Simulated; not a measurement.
# CoSb2S2, a composed functional: a self-consistent calculation at fixed positions

Program: an electronic-structure code (development build), plane waves with its own PAW datasets. The cell is a crystal's, with a point defect. It was generated, and needn't be a real material.

## Input

Lengths are in Å, energies in eV and positions fractional. Keys for the starting density, mixing and convergence are left out.

```yaml
crystal:
  lattice:
    - [4.841164, 0.008583, -0.007687]
    - [0.010308, 5.819415, -0.012789]
    - [-0.005692, -0.007885, 3.614763]
  atoms:
    - { symbol: Co, position: [0.708698, 0.497073, 0.419023], spin: 3.0 }
    - { symbol: Sb, position: [0.040766, 0.375163, 0.96723] }
    - { symbol: Sb, position: [0.923499, 0.828979, 0.417529] }
    - { symbol: S, position: [0.420733, 0.663022, 0.947924] }
    - { symbol: S, position: [0.536321, 0.138561, 0.537579] }
kpoints:
  mp_grid: { grid: [4, 3, 5], shift: [0, 0, 0] }
magnetization:
  spin_polarized: true
scf:
  occupations: { method: fermi_dirac, width: 0.02 }
hamiltonian:
  pseudopotentials: { kind: paw }
  xc:
    exchange: pbe
    correlation: pbe
    exx: { coeff: 0.224, omega: 0.221 }
basis:
  ecutwfc: 420
```

## Result

- Free energy: -19904.8011 eV per cell, -3980.9602 eV per atom (its zero depends on the PAW datasets)
- Energy extrapolated to zero smearing: -19904.8003 eV per cell
- Valence electrons: 59
- k-points at the start of the run: 31
- Spin: collinear
- Total spin moment of the cell: about 1.3 μB

Electrons near each atom are the smooth valence density's integral over a sphere (radii in Å: Co 1.39, Sb 1.40, S 1.32). The spheres may overlap, only waves up to 11 Å⁻¹ are summed, and the values aren't ionic charges. The spin moments are the program's own, from other spheres that don't overlap.

| Atom | Electrons | Spin moment, μB |
|---|---|---|
| Co 1 | 17.19 | 1.40 |
| Sb 2 | 13.08 | -0.06 |
| Sb 3 | 13.14 | -0.03 |
| S 4 | 5.32 | 0.01 |
| S 5 | 5.23 | 0.10 |

Long-wave Fourier components of the smooth valence density, as its integral over the cell times exp(-iG·r), in electrons:

| h k l | d, Å | Re | Im |
|---|---|---|---|
| 0 1 0 | 5.819 | -17.8 | 2.28 |
| 1 0 0 | 4.841 | 9.90 | 15.8 |
| 1 1 0 | 3.728 | -3.58 | -6.94 |
| 1 -1 0 | 3.715 | 3.87 | -9.06 |
| 0 0 1 | 3.615 | -10.9 | -7.76 |
| 0 1 -1 | 3.077 | -6.65 | -11.5 |
| 0 1 1 | 3.065 | 3.07 | -5.95 |
| 0 2 0 | 2.910 | 6.26 | 11.5 |
| 1 0 -1 | 2.901 | -4.09 | -15.9 |
| 1 0 1 | 2.892 | 12.9 | -19.5 |
| 1 1 -1 | 2.602 | -6.00 | -0.78 |
| 1 -1 1 | 2.591 | -19.7 | 17.5 |
| 1 -1 -1 | 2.590 | -0.86 | 28.6 |
| 1 1 1 | 2.588 | -7.87 | -5.92 |

This state isn't known to be the ground state.
